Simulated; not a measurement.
# V2Ge4, a composed functional: a self-consistent calculation at fixed positions

Program: an electronic-structure code (development build), plane waves with its own PAW datasets. The cell is a known structure type with other elements put in, at an estimated volume. It was generated, and needn't be a real material.

## Input

Lengths are in Å, energies in eV and positions fractional. Keys for the starting density, mixing and convergence are left out.

```yaml
crystal:
  lattice:
    - [6.07848573, 0.0, 0.0]
    - [0.0, 5.66847987, 0.0]
    - [0.0, 0.0, 2.85827083]
  atoms:
    - { symbol: V, position: [0.0, 0.0, 0.0] }
    - { symbol: V, position: [0.5, 0.5, 0.5] }
    - { symbol: Ge, position: [0.625, 0.17, 0.0] }
    - { symbol: Ge, position: [0.375, 0.83, 0.0] }
    - { symbol: Ge, position: [0.125, 0.33, 0.5] }
    - { symbol: Ge, position: [0.875, 0.67, 0.5] }
kpoints:
  mp_grid: { grid: [3, 3, 6], shift: [0.0, 0.5, 0.0] }
magnetization:
  spin_polarized: false
scf:
  occupations: { method: gaussian, width: 0.1462 }
  lower_state_search: "off"
hamiltonian:
  pseudopotentials: { kind: paw }
  xc: { exchange: { b88: 0.41, rpw86: 0.59 }, correlation: lyp }
basis:
  ecutwfc: 420
```

## Result

- Free energy: -23124.3843 eV per cell, -3854.0640 eV per atom (its zero depends on the PAW datasets)
- Energy extrapolated to zero smearing: -23124.3488 eV per cell
- Valence electrons: 82
- k-points at the start of the run: 16
- Spin: not polarised

Electrons near each atom are the smooth valence density's integral over a sphere (radii in Å: V 1.40, Ge 1.40). The spheres may overlap, only waves up to 11 Å⁻¹ are summed, and the values aren't ionic charges.

| Atom | Electrons |
|---|---|
| V 1 | 12.53 |
| V 2 | 12.53 |
| Ge 3 | 13.16 |
| Ge 4 | 13.16 |
| Ge 5 | 13.16 |
| Ge 6 | 13.16 |

Long-wave Fourier components of the smooth valence density, as its integral over the cell times exp(-iG·r), in electrons:

| h k l | d, Å | Re | Im |
|---|---|---|---|
| 1 1 0 | 4.146 | 4.90 | 0.00 |
| 1 -1 0 | 4.146 | 4.90 | 0.00 |
| 2 0 0 | 3.039 | 17.0 | 0.00 |
| 0 2 0 | 2.834 | -4.11 | 0.00 |
| 2 1 0 | 2.679 | -31.8 | 0.00 |
| 2 -1 0 | 2.679 | 31.8 | 0.00 |
| 1 0 1 | 2.587 | -10.3 | 0.00 |
| 1 0 -1 | 2.587 | -10.3 | 0.00 |
| 1 2 0 | 2.569 | 21.0 | 0.00 |
| 1 -2 0 | 2.569 | -21.0 | 0.00 |
| 0 1 1 | 2.552 | 31.5 | 0.00 |
| 0 1 -1 | 2.552 | 31.5 | 0.00 |
| 1 1 1 | 2.353 | 20.6 | 0.00 |
| 1 1 -1 | 2.353 | 20.6 | 0.00 |

This state isn't known to be the ground state.
